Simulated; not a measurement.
# O7Zn2V2, r2SCAN +U: a self-consistent calculation at fixed positions

Program: an electronic-structure code (development build), plane waves with its own PAW datasets. The cell is strained, with displaced atoms. It was generated, and needn't be a real material.

## Input

Lengths are in Å, energies in eV and positions fractional. Keys for the starting density, mixing and convergence are left out.

```yaml
crystal:
  lattice:
    - [3.52706865, 4.2508023, -0.00993325]
    - [3.54397098, -4.26468643, 0.04083991]
    - [1.58810979, 0.02559042, -4.76637282]
  atoms:
    - { symbol: O, position: [0.40643714, 0.408725, 0.79967625], spin: 0.0 }
    - { symbol: O, position: [0.58652242, 0.58982952, 0.20577895], spin: 0.0 }
    - { symbol: O, position: [0.36541347, 0.06281243, 0.29310687], spin: 0.0 }
    - { symbol: O, position: [0.93540694, 0.63639721, 0.71241544], spin: 0.0 }
    - { symbol: O, position: [0.63456064, 0.9403605, 0.70554921], spin: 0.0 }
    - { symbol: O, position: [0.06245744, 0.36140406, 0.2947676], spin: 0.0 }
    - { symbol: Zn, position: [0.31375172, 0.68466199, 0.49293319], spin: 0.0 }
    - { symbol: Zn, position: [0.67938943, 0.32235391, 0.50512371], spin: 0.0 }
    - { symbol: V, position: [0.22090437, 0.21924736, 0.09781025], spin: 2.0 }
    - { symbol: V, position: [0.78587227, 0.78200511, 0.90597434], spin: 2.0 }
    - { symbol: O, position: [0.99429684, 0.99454824, 0.00321697], spin: 0.0 }
kpoints:
  mp_grid: { grid: [4, 4, 4], shift: [0.0, 0.0, 0.5] }
magnetization:
  spin_polarized: true
scf:
  occupations: { method: fermi_dirac }
hamiltonian:
  pseudopotentials: { kind: paw }
  xc: r2scan
  hubbard:
    projectors: all-electron-ortho-atomic
    sites: [{ species: V, l: d, u_eff: 5.75 }]
basis:
  ecutwfc: 500
```

## Result

- Free energy: -16458.0945 eV per cell, -1496.1904 eV per atom (its zero depends on the PAW datasets)
- Energy extrapolated to zero smearing: -16458.0945 eV per cell
- Valence electrons: 92
- k-points at the start of the run: 32
- Spin: collinear, with every site's spin moment under 0.01 μB

Electrons near each atom are the smooth valence density's integral over a sphere (radii in Å: O 0.95, Zn 1.40, V 1.40). The spheres may overlap, only waves up to 11 Å⁻¹ are summed, and the values aren't ionic charges.

| Atom | Electrons |
|---|---|
| O 1 | 5.83 |
| O 2 | 5.81 |
| O 3 | 5.83 |
| O 4 | 5.88 |
| O 5 | 5.78 |
| O 6 | 5.85 |
| Zn 7 | 11.11 |
| Zn 8 | 11.11 |
| V 9 | 15.39 |
| V 10 | 15.45 |
| O 11 | 5.86 |

Long-wave Fourier components of the smooth valence density, as the integral over the cell of the density times exp(-iG·r), in electrons:

| h k l | d, Å | Re | Im |
|---|---|---|---|
| 0 1 0 | 5.294 | -5.11 | 0.18 |
| 1 0 0 | 5.255 | -5.08 | -0.18 |
| 0 0 1 | 4.773 | -0.17 | -0.43 |
| 1 -1 0 | 4.258 | 16.1 | -0.70 |
| 1 0 1 | 4.080 | -4.35 | 0.61 |
| 0 1 1 | 4.059 | -3.24 | 0.18 |
| 1 1 0 | 3.359 | -6.78 | 0.82 |
| 1 1 1 | 3.269 | -40.2 | 0.73 |
| 1 -1 1 | 3.196 | 34.8 | -0.24 |
| 0 1 -1 | 3.187 | 25.6 | 0.23 |
| 1 0 -1 | 3.160 | 26.9 | -0.01 |
| 1 -1 -1 | 3.159 | 33.1 | 0.41 |
| 0 2 0 | 2.647 | -11.6 | 0.74 |
| 2 0 0 | 2.627 | -11.5 | 0.65 |

This state isn't known to be the ground state.
